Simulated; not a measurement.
# Cs4SiAs4, r2SCAN: a self-consistent calculation at fixed positions

Program: an electronic-structure code (development build), plane waves with its own PAW datasets. The cell is a crystal's, with a point defect. It was generated, and needn't be a real material.

## Input

Lengths are in Å, energies in eV and positions fractional. Keys for the starting density, mixing and convergence are left out.

```yaml
crystal:
  lattice:
    - [0.005862, 0.01665, 6.042461]
    - [6.933823, -3.651221, 3.017887]
    - [6.974117, 3.738603, -3.004522]
  atoms:
    - { symbol: Cs, position: [0.336192, 0.019699, 0.687683] }
    - { symbol: Cs, position: [0.67435, 0.981203, 0.31833] }
    - { symbol: Cs, position: [0.151656, 0.686941, 0.012078] }
    - { symbol: Cs, position: [0.830031, 0.309735, 0.990882] }
    - { symbol: Si, position: [0.243185, 0.504906, 0.49039] }
    - { symbol: As, position: [0.363929, 0.730877, 0.43638] }
    - { symbol: As, position: [0.649575, 0.258151, 0.556386] }
    - { symbol: As, position: [0.17546, 0.429008, 0.754791] }
    - { symbol: As, position: [0.845864, 0.556369, 0.2648] }
kpoints:
  mp_grid: { grid: [4, 3, 3], shift: [0.0, 0.0, 0.5] }
magnetization:
  spin_polarized: false
scf:
  occupations: { method: fermi_dirac }
  lower_state_search: "off"
hamiltonian:
  pseudopotentials: { kind: paw }
  xc: r2scan
basis:
  ecutwfc: 500
```

## Result

- Free energy: -42842.9010 eV per cell, -4760.3223 eV per atom (its zero depends on the PAW datasets)
- Energy extrapolated to zero smearing: -42842.7879 eV per cell
- Valence electrons: 100
- k-points at the start of the run: 19
- Spin: not polarised

Electrons near each atom are the smooth valence density's integral over a sphere (radii in Å: Cs 1.40, Si 1.40, As 1.40). The spheres may overlap, only waves up to 11 Å⁻¹ are summed, and the values aren't ionic charges.

| Atom | Electrons |
|---|---|
| Cs 1 | 6.71 |
| Cs 2 | 6.71 |
| Cs 3 | 6.71 |
| Cs 4 | 6.71 |
| Si 5 | 3.91 |
| As 6 | 14.07 |
| As 7 | 14.05 |
| As 8 | 14.04 |
| As 9 | 14.07 |

Long-wave Fourier components of the smooth valence density, as its integral over the cell times exp(-iG·r), in electrons:

| h k l | d, Å | Re | Im |
|---|---|---|---|
| 0 1 1 | 6.954 | 18.7 | 0.69 |
| 0 0 1 | 6.571 | -21.2 | -0.71 |
| 0 1 0 | 6.503 | -22.2 | -1.26 |
| 1 1 0 | 5.546 | 0.61 | 3.74 |
| 1 0 -1 | 5.538 | -0.51 | 1.90 |
| 1 0 0 | 4.694 | -2.29 | -2.02 |
| 1 1 -1 | 4.669 | 1.37 | -0.70 |
| 0 1 2 | 3.952 | -7.37 | -2.89 |
| 1 1 1 | 3.908 | -21.5 | -1.23 |
| 0 2 1 | 3.908 | -7.40 | 1.29 |
| 1 0 -2 | 3.888 | -19.4 | 0.08 |
| 1 -1 -1 | 3.874 | 18.1 | -4.42 |
| 1 2 0 | 3.865 | 19.2 | -1.42 |
| 0 1 -1 | 3.703 | -21.1 | -1.22 |

This state isn't known to be the ground state.
